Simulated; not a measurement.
# NaC4N4, r2SCAN: a self-consistent calculation at fixed positions

Program: an electronic-structure code (development build), plane waves with its own PAW datasets. The system is an isolated atom, molecule or cluster in a periodic box.

## Input

Lengths are in Å, energies in eV and positions fractional. Keys for the starting density, mixing and convergence are left out.

```yaml
crystal:
  lattice:
    - [17.097581, 0.0, 0.0]
    - [0.0, 16.870355, 0.0]
    - [0.0, 0.0, 16.703758]
  atoms:
    - { symbol: Na, position: [0.481268097, 0.536938047, 0.481170038] }
    - { symbol: C, position: [0.482549164, 0.614437342, 0.594941794] }
    - { symbol: "N", position: [0.4879061, 0.652781417, 0.649318392] }
    - { symbol: C, position: [0.388004171, 0.585051028, 0.397547786] }
    - { symbol: "N", position: [0.342604057, 0.612000807, 0.350681608] }
    - { symbol: C, position: [0.449202989, 0.409815986, 0.5159275] }
    - { symbol: "N", position: [0.433350561, 0.347218583, 0.532210176] }
    - { symbol: C, position: [0.599696676, 0.540606185, 0.41805026] }
    - { symbol: "N", position: [0.657395943, 0.538115866, 0.385656557] }
kpoints:
  mp_grid: { grid: [1, 1, 1], shift: [0.0, 0.0, 0.0] }
magnetization:
  spin_polarized: false
scf:
  occupations: { method: fermi_dirac, width: 0.0342 }
  lower_state_search: "off"
hamiltonian:
  pseudopotentials: { kind: paw }
  xc: r2scan
total_charge: 1
basis:
  ecutwfc: 500
```

## Result

- Free energy: -4007.5006 eV per cell, -445.2778 eV per atom (its zero depends on the PAW datasets)
- Energy extrapolated to zero smearing: -4007.4354 eV per cell
- Valence electrons: 44
- k-points at the start of the run: 1
- Spin: not polarised

Electrons near each atom are the smooth valence density's integral over a sphere (radii in Å: Na 1.40, C 1.06, N 1.02). The spheres may overlap, only waves up to 11 Å⁻¹ are summed, and the values aren't ionic charges.

| Atom | Electrons |
|---|---|
| Na 1 | 8.50 |
| C 2 | 4.55 |
| N 3 | 5.19 |
| C 4 | 4.25 |
| N 5 | 4.98 |
| C 6 | 4.54 |
| N 7 | 5.17 |
| C 8 | 4.53 |
| N 9 | 5.17 |

Long-wave Fourier components of the smooth valence density, as its integral over the cell times exp(-iG·r), in electrons:

| h k l | d, Å | Re | Im |
|---|---|---|---|
| 1 0 0 | 17.098 | -36.6 | -5.20 |
| 0 1 0 | 16.870 | -35.4 | 9.65 |
| 0 0 1 | 16.704 | -36.0 | -4.88 |
| 1 1 0 | 12.009 | 30.1 | -4.65 |
| 1 -1 0 | 12.009 | 28.3 | 10.1 |
| 1 0 1 | 11.948 | 30.5 | 4.87 |
| 1 0 -1 | 11.948 | 30.6 | 3.13 |
| 0 1 1 | 11.870 | 30.9 | 0.56 |
| 0 1 -1 | 11.870 | 27.9 | -11.5 |
| 1 1 1 | 9.750 | -24.6 | -2.47 |
| 1 1 -1 | 9.750 | -24.4 | 6.50 |
| 1 -1 1 | 9.750 | -25.8 | -6.80 |
| 1 -1 -1 | 9.750 | -24.2 | -5.53 |
| 2 0 0 | 8.549 | 20.3 | 9.18 |

This state isn't known to be the ground state.
